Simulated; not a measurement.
# Nb2Ru2, PBE: a self-consistent calculation at fixed positions

Program: an electronic-structure code (development build), plane waves with its own PAW datasets. The cell is strained, with displaced atoms. It was generated, and needn't be a real material.

## Input

Lengths are in Å, energies in eV and positions fractional. Keys for the starting density, mixing and convergence are left out.

```yaml
crystal:
  lattice:
    - [5.994758, 0.006447, -0.000426]
    - [0.003224, 2.995444, -0.000434]
    - [-0.00024, -0.000489, 3.378279]
  atoms:
    - { symbol: Nb, position: [0.020464, 0.995482, 0.04074], spin: 1, spin_axis: [1.0, 0.0, 0.0] }
    - { symbol: Nb, position: [0.526426, 0.031746, 0.048446], spin: 1, spin_axis: [1.0, 0.0, 0.0] }
    - { symbol: Ru, position: [0.261483, 0.56664, 0.485305], spin: 2, spin_axis: [1.0, 0.0, 0.0] }
    - { symbol: Ru, position: [0.764352, 0.505538, 0.555428], spin: 2, spin_axis: [1.0, 0.0, 0.0] }
kpoints:
  mp_grid: { grid: [3, 6, 5], shift: [0.5, 0.0, 0.5] }
magnetization:
  noncollinear: true
  spin_orbit: false
  spin_spiral: { q: [0.0, 0.0, 0.0] }
scf:
  occupations: { method: fermi_dirac, width: 0.0224 }
hamiltonian:
  pseudopotentials: { kind: paw }
  xc: pbe
basis:
  ecutwfc: 420
```

## Result

- Free energy: -20862.3731 eV per cell, -5215.5933 eV per atom (its zero depends on the PAW datasets)
- Energy extrapolated to zero smearing: -20862.3705 eV per cell
- Valence electrons: 58
- k-points at the start of the run: 46
- Spin: spinor wavefunctions, with every site's spin moment under 0.01 μB

Electrons near each atom are the smooth valence density's integral over a sphere (radii in Å: Nb 1.40, Ru 1.40). The spheres may overlap, only waves up to 11 Å⁻¹ are summed, and the values aren't ionic charges.

| Atom | Electrons |
|---|---|
| Nb 1 | 11.67 |
| Nb 2 | 11.63 |
| Ru 3 | 15.50 |
| Ru 4 | 15.48 |

Long-wave Fourier components of the smooth valence density, as its integral over the cell times exp(-iG·r), in electrons:

| h k l | d, Å | Re | Im |
|---|---|---|---|
| 1 0 0 | 5.995 | 0.31 | 0.38 |
| 0 0 1 | 3.378 | -5.94 | -1.62 |
| 2 0 0 | 2.997 | -6.12 | -0.85 |
| 0 1 0 | 2.995 | -5.09 | 3.16 |
| 1 0 -1 | 2.943 | 4.02 | 0.12 |
| 1 0 1 | 2.943 | -4.02 | 1.42 |
| 1 1 0 | 2.682 | 3.40 | 0.57 |
| 1 -1 0 | 2.677 | -3.52 | -1.63 |
| 2 0 -1 | 2.242 | 22.5 | -0.59 |
| 2 0 1 | 2.242 | 20.3 | -8.71 |
| 0 1 -1 | 2.242 | 21.3 | 0.50 |
| 0 1 1 | 2.241 | 21.2 | -7.96 |
| 2 1 0 | 2.121 | 19.1 | -7.74 |
| 2 -1 0 | 2.116 | 20.3 | -0.88 |

This state isn't known to be the ground state.
